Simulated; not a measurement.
# Ge3Ir3Mn3, a composed functional: a self-consistent calculation at fixed positions

Program: an electronic-structure code (development build), plane waves with its own PAW datasets. The cell is a known structure type with other elements put in, at an estimated volume. It was generated, and needn't be a real material.

## Input

Lengths are in Å, energies in eV and positions fractional. Keys for the starting density, mixing and convergence are left out.

```yaml
crystal:
  lattice:
    - [3.277741, 5.677211, 0.0]
    - [-3.277741, 5.677211, 0.0]
    - [0.0, 0.0, 3.532002]
  atoms:
    - { symbol: Ge, position: [0.3333, 0.3334, 0.0] }
    - { symbol: Ge, position: [0.6667, 0.6666, 0.0] }
    - { symbol: Ge, position: [0.0, 0.0, 0.5] }
    - { symbol: Ir, position: [0.2589, 0.7411, 0.0] }
    - { symbol: Ir, position: [0.7411, 0.0, 0.0] }
    - { symbol: Ir, position: [0.0, 0.2589, 0.0] }
    - { symbol: Mn, position: [0.5914, 0.4086, 0.5] }
    - { symbol: Mn, position: [0.4086, 0.0, 0.5] }
    - { symbol: Mn, position: [0.0, 0.5914, 0.5] }
kpoints:
  mp_grid: { grid: [2, 2, 4], shift: [0, 0, 0] }
magnetization:
  spin_polarized: false
scf:
  occupations: { method: gaussian, width: 0.2319 }
hamiltonian:
  pseudopotentials: { kind: paw }
  xc:
    exchange: pbe
    correlation: pbe
    exx: { coeff: 0.123, omega: 0.299 }
basis:
  ecutwfc: 420
```

## Result

The hybrid ran on the mesh above. Its free energy and density were then corrected to a 3×3×5 mesh, by adding the change that a PBE run showed between the two meshes.

- Free energy: -60385.1860 eV per cell, -6709.4651 eV per atom (its zero depends on the PAW datasets)
- Valence electrons: 138
- k-points at the start of the run: 9
- Spin: not polarised

Electrons near each atom are the smooth valence density's integral over a sphere (radii in Å: Ge 1.40, Ir 1.40, Mn 1.40). The spheres may overlap, only waves up to 11 Å⁻¹ are summed, and the values aren't ionic charges.

| Atom | Electrons |
|---|---|
| Ge 1 | 13.43 |
| Ge 2 | 13.43 |
| Ge 3 | 13.82 |
| Ir 4 | 16.20 |
| Ir 5 | 16.21 |
| Ir 6 | 16.20 |
| Mn 7 | 14.40 |
| Mn 8 | 14.40 |
| Mn 9 | 14.40 |

Long-wave Fourier components of the smooth valence density, as the integral over the cell of the density times exp(-iG·r), in electrons:

| h k l | d, Å | Re | Im |
|---|---|---|---|
| 0 1 0 | 5.677 | 3.79 | 0.00 |
| 1 0 0 | 5.677 | 3.80 | 0.00 |
| 1 1 0 | 5.677 | 3.80 | 0.00 |
| 0 0 1 | 3.532 | 10.8 | 0.00 |
| 1 2 0 | 3.278 | 4.42 | 0.92 |
| 1 -1 0 | 3.278 | 4.42 | 0.92 |
| 2 1 0 | 3.278 | 4.42 | -0.92 |
| 0 1 1 | 2.999 | -3.50 | 0.00 |
| 0 1 -1 | 2.999 | -3.50 | 0.00 |
| 1 0 1 | 2.999 | -3.49 | 0.00 |
| 1 0 -1 | 2.999 | -3.49 | 0.00 |
| 1 1 1 | 2.999 | -3.49 | 0.00 |
| 1 1 -1 | 2.999 | -3.49 | 0.00 |
| 0 2 0 | 2.839 | 8.94 | 0.00 |

This state isn't known to be the ground state. Spin polarisation was switched off, and a magnetic state may lie much lower.
